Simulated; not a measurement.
# Yb2Cl2O4H4, PBE: a self-consistent calculation at fixed positions

Program: an electronic-structure code (development build), plane waves with its own PAW datasets. The cell is a slab in vacuum. It was generated, and needn't be a real material.

## Input

Lengths are in Å, energies in eV and positions fractional. Keys for the starting density, mixing and convergence are left out.

```yaml
crystal:
  lattice:
    - [6.761545, 0.0, 0.0]
    - [-1.56697, 7.029743, 0.0]
    - [0.0, 0.0, 12.636692]
  atoms:
    - { symbol: Yb, position: [0.141545, 0.420284, 0.125556] }
    - { symbol: Yb, position: [0.914174, 0.881243, 0.142638] }
    - { symbol: Cl, position: [0.431338, 0.246659, 0.01955] }
    - { symbol: Cl, position: [0.573716, 0.786216, 0.007792] }
    - { symbol: O, position: [0.924304, 0.165436, 0.05073] }
    - { symbol: O, position: [0.148473, 0.136169, 0.217828] }
    - { symbol: H, position: [0.785301, 0.179653, 0.048542] }
    - { symbol: H, position: [0.291442, 0.125052, 0.231253] }
    - { symbol: O, position: [0.212201, 0.743239, 0.188681] }
    - { symbol: O, position: [0.862696, 0.558303, 0.091712] }
    - { symbol: H, position: [0.336327, 0.816243, 0.159604] }
    - { symbol: H, position: [0.725235, 0.484773, 0.115506] }
kpoints:
  mp_grid: { grid: [3, 3, 1], shift: [0.5, 0.0, 0.0] }
magnetization:
  spin_polarized: false
scf:
  occupations: { method: fermi_dirac }
  lower_state_search: "off"
hamiltonian:
  pseudopotentials: { kind: paw }
  xc: pbe
basis:
  ecutwfc: 420
```

## Result

- Free energy: -32089.6388 eV per cell, -2674.1366 eV per atom (its zero depends on the PAW datasets)
- Energy extrapolated to zero smearing: -32089.3402 eV per cell
- Valence electrons: 90
- k-points at the start of the run: 5
- Spin: not polarised

Electrons near each atom are the smooth valence density's integral over a sphere (radii in Å: Yb 1.40, Cl 1.28, O 0.95, H 0.66). The spheres may overlap, only waves up to 11 Å⁻¹ are summed, and the values aren't ionic charges.

| Atom | Electrons |
|---|---|
| Yb 1 | 21.85 |
| Yb 2 | 21.84 |
| Cl 3 | 6.10 |
| Cl 4 | 6.10 |
| O 5 | 5.81 |
| O 6 | 5.77 |
| H 7 | 1.05 |
| H 8 | 0.97 |
| O 9 | 5.79 |
| O 10 | 5.76 |
| H 11 | 1.07 |
| H 12 | 0.95 |

Long-wave Fourier components of the smooth valence density, as its integral over the cell times exp(-iG·r), in electrons:

| h k l | d, Å | Re | Im |
|---|---|---|---|
| 0 0 1 | 12.637 | 60.8 | -54.6 |
| 0 1 0 | 7.030 | 0.03 | 1.91 |
| 1 0 0 | 6.600 | 34.0 | -8.79 |
| 0 0 2 | 6.318 | 4.45 | -61.3 |
| 0 1 1 | 6.143 | 1.03 | -1.37 |
| 0 1 -1 | 6.143 | -6.99 | 0.45 |
| 1 0 1 | 5.850 | 8.16 | -30.7 |
| 1 0 -1 | 5.850 | 29.4 | 29.8 |
| 1 -1 0 | 5.438 | 17.7 | 14.2 |
| 1 -1 1 | 4.995 | 17.2 | -0.19 |
| 1 -1 -1 | 4.995 | 3.30 | 24.1 |
| 0 1 2 | 4.699 | -1.10 | -1.42 |
| 0 1 -2 | 4.699 | -9.24 | -11.4 |
| 1 0 2 | 4.564 | -16.9 | -23.6 |

This state isn't known to be the ground state.
